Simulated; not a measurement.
# Pt4Al2Ca3Pr, PBE: a self-consistent calculation at fixed positions

Program: an electronic-structure code (development build), plane waves with its own PAW datasets. The cell is a crystal's, with a point defect. It was generated, and needn't be a real material.

## Input

Lengths are in Å, energies in eV and positions fractional. Keys for the starting density, mixing and convergence are left out.

```yaml
crystal:
  lattice:
    - [4.706188, 2.874232, -0.018403]
    - [4.676701, -2.823878, -0.023635]
    - [1.556678, 0.001286, -7.566286]
  atoms:
    - { symbol: Pt, position: [0.266825, 0.985146, 0.982948] }
    - { symbol: Pt, position: [0.010549, 0.753859, 0.479287] }
    - { symbol: Pt, position: [0.749115, 0.010714, 0.997084] }
    - { symbol: Pt, position: [0.006085, 0.264002, 0.480685] }
    - { symbol: Al, position: [0.097634, 0.882766, 0.766691] }
    - { symbol: Al, position: [0.910818, 0.09723, 0.258262] }
    - { symbol: Ca, position: [0.475198, 0.212862, 0.660034] }
    - { symbol: Ca, position: [0.79594, 0.50471, 0.862147] }
    - { symbol: Pr, position: [0.52554, 0.729806, 0.351215] }
    - { symbol: Ca, position: [0.213247, 0.520714, 0.154564] }
kpoints:
  mp_grid: { grid: [4, 4, 3], shift: [0.0, 0.0, 0.0] }
magnetization:
  spin_polarized: true
scf:
  occupations: { method: gaussian, width: 0.0112 }
hamiltonian:
  pseudopotentials: { kind: paw }
  xc: pbe
basis:
  ecutwfc: 420
```

## Result

- Free energy: -63560.2241 eV per cell, -6356.0224 eV per atom (its zero depends on the PAW datasets)
- Energy extrapolated to zero smearing: -63560.2238 eV per cell
- Valence electrons: 121
- k-points at the start of the run: 26
- Spin: collinear
- Total spin moment of the cell: about 2.5 μB

Electrons near each atom are the smooth valence density's integral over a sphere (radii in Å: Pt 1.40, Al 1.40, Ca 1.40, Pr 1.40). The spheres may overlap, only waves up to 11 Å⁻¹ are summed, and the values aren't ionic charges. The spin moments are the program's own, from other spheres that don't overlap.

| Atom | Electrons | Spin moment, μB |
|---|---|---|
| Pt 1 | 17.22 | 0.00 |
| Pt 2 | 17.28 | -0.01 |
| Pt 3 | 17.20 | 0.01 |
| Pt 4 | 17.19 | -0.01 |
| Al 5 | 2.67 | 0.00 |
| Al 6 | 2.89 | 0.00 |
| Ca 7 | 8.56 | 0.02 |
| Ca 8 | 8.58 | 0.01 |
| Pr 9 | 10.57 | 2.12 |
| Ca 10 | 8.67 | 0.02 |

Long-wave Fourier components of the smooth valence density, as its integral over the cell times exp(-iG·r), in electrons:

| h k l | d, Å | Re | Im |
|---|---|---|---|
| 0 0 1 | 7.559 | -0.29 | -4.14 |
| 1 0 0 | 4.865 | 18.0 | -1.40 |
| 0 1 0 | 4.818 | 16.4 | 3.38 |
| 1 1 0 | 4.591 | -2.93 | -1.37 |
| 1 1 1 | 4.340 | 0.98 | -2.15 |
| 1 0 1 | 4.307 | -24.8 | -1.13 |
| 0 1 1 | 4.282 | 31.2 | 4.44 |
| 1 0 -1 | 3.904 | -11.2 | 4.72 |
| 0 1 -1 | 3.875 | 7.97 | -4.06 |
| 0 0 2 | 3.780 | 40.1 | 11.6 |
| 1 1 -1 | 3.608 | 0.55 | 3.56 |
| 1 1 2 | 3.267 | 24.5 | -0.88 |
| 1 0 2 | 3.153 | 12.8 | 6.06 |
| 0 1 2 | 3.146 | 12.5 | 1.15 |

This state isn't known to be the ground state. An open f shell has many self-consistent states, and a run often ends in a higher one.
